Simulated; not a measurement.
# Se6P2Pb2, r2SCAN: a self-consistent calculation at fixed positions

Program: an electronic-structure code (development build), plane waves with its own PAW datasets. The cell is a known structure type with other elements put in, at an estimated volume. It was generated, and needn't be a real material.

## Input

Lengths are in Å, energies in eV and positions fractional. Keys for the starting density, mixing and convergence are left out.

```yaml
crystal:
  lattice:
    - [6.5941, 0.0, 0.0]
    - [-3.217113, 5.76815, 0.0]
    - [-2.032548, -2.064548, 6.93509]
  atoms:
    - { symbol: Se, position: [0.0761, 0.3345, 0.1901] }
    - { symbol: Se, position: [0.9239, 0.6655, 0.8099] }
    - { symbol: Se, position: [0.2883, 0.2543, 0.7368] }
    - { symbol: Se, position: [0.7117, 0.7457, 0.2632] }
    - { symbol: Se, position: [0.5024, 0.1401, 0.2804] }
    - { symbol: Se, position: [0.4976, 0.8599, 0.7196] }
    - { symbol: P, position: [0.4546, 0.4375, 0.3312] }
    - { symbol: P, position: [0.5454, 0.5625, 0.6688] }
    - { symbol: Pb, position: [0.8822, 0.2511, 0.661] }
    - { symbol: Pb, position: [0.1178, 0.7489, 0.339] }
kpoints:
  mp_grid: { grid: [4, 3, 3], shift: [0.0, 0.0, 0.0] }
magnetization:
  spin_polarized: false
scf:
  occupations: { method: gaussian, width: 0.1942 }
  lower_state_search: "off"
hamiltonian:
  pseudopotentials: { kind: paw }
  xc: r2scan
basis:
  ecutwfc: 500
```

## Result

- Free energy: -58229.8531 eV per cell, -5822.9853 eV per atom (its zero depends on the PAW datasets)
- Energy extrapolated to zero smearing: -58229.8531 eV per cell
- Valence electrons: 134
- k-points at the start of the run: 19
- Spin: not polarised

Electrons near each atom are the smooth valence density's integral over a sphere (radii in Å: Se 1.40, P 1.39, Pb 1.40). The spheres may overlap, only waves up to 11 Å⁻¹ are summed, and the values aren't ionic charges.

| Atom | Electrons |
|---|---|
| Se 1 | 15.20 |
| Se 2 | 15.20 |
| Se 3 | 15.23 |
| Se 4 | 15.23 |
| Se 5 | 15.19 |
| Se 6 | 15.19 |
| P 7 | 5.19 |
| P 8 | 5.19 |
| Pb 9 | 12.06 |
| Pb 10 | 12.06 |

Long-wave Fourier components of the smooth valence density, as the integral over the cell of the density times exp(-iG·r), in electrons:

| h k l | d, Å | Re | Im |
|---|---|---|---|
| 0 0 1 | 6.935 | -13.9 | 0.00 |
| 1 -1 0 | 5.661 | -0.28 | 0.00 |
| 0 1 0 | 5.528 | -3.81 | 0.00 |
| 1 0 0 | 5.345 | -0.20 | 0.00 |
| 1 0 -1 | 5.292 | 8.32 | 0.00 |
| 0 1 -1 | 5.088 | -5.90 | 0.00 |
| 1 -1 -1 | 4.622 | 7.93 | 0.00 |
| 1 -1 1 | 4.181 | 2.51 | 0.00 |
| 0 1 1 | 3.824 | -5.45 | 0.00 |
| 1 0 1 | 3.631 | 10.4 | 0.00 |
| 1 0 -2 | 3.580 | 8.86 | 0.00 |
| 0 0 2 | 3.467 | -72.1 | 0.00 |
| 0 1 -2 | 3.408 | 22.4 | 0.00 |
| 1 1 -1 | 3.332 | -22.8 | 0.00 |

This state isn't known to be the ground state.
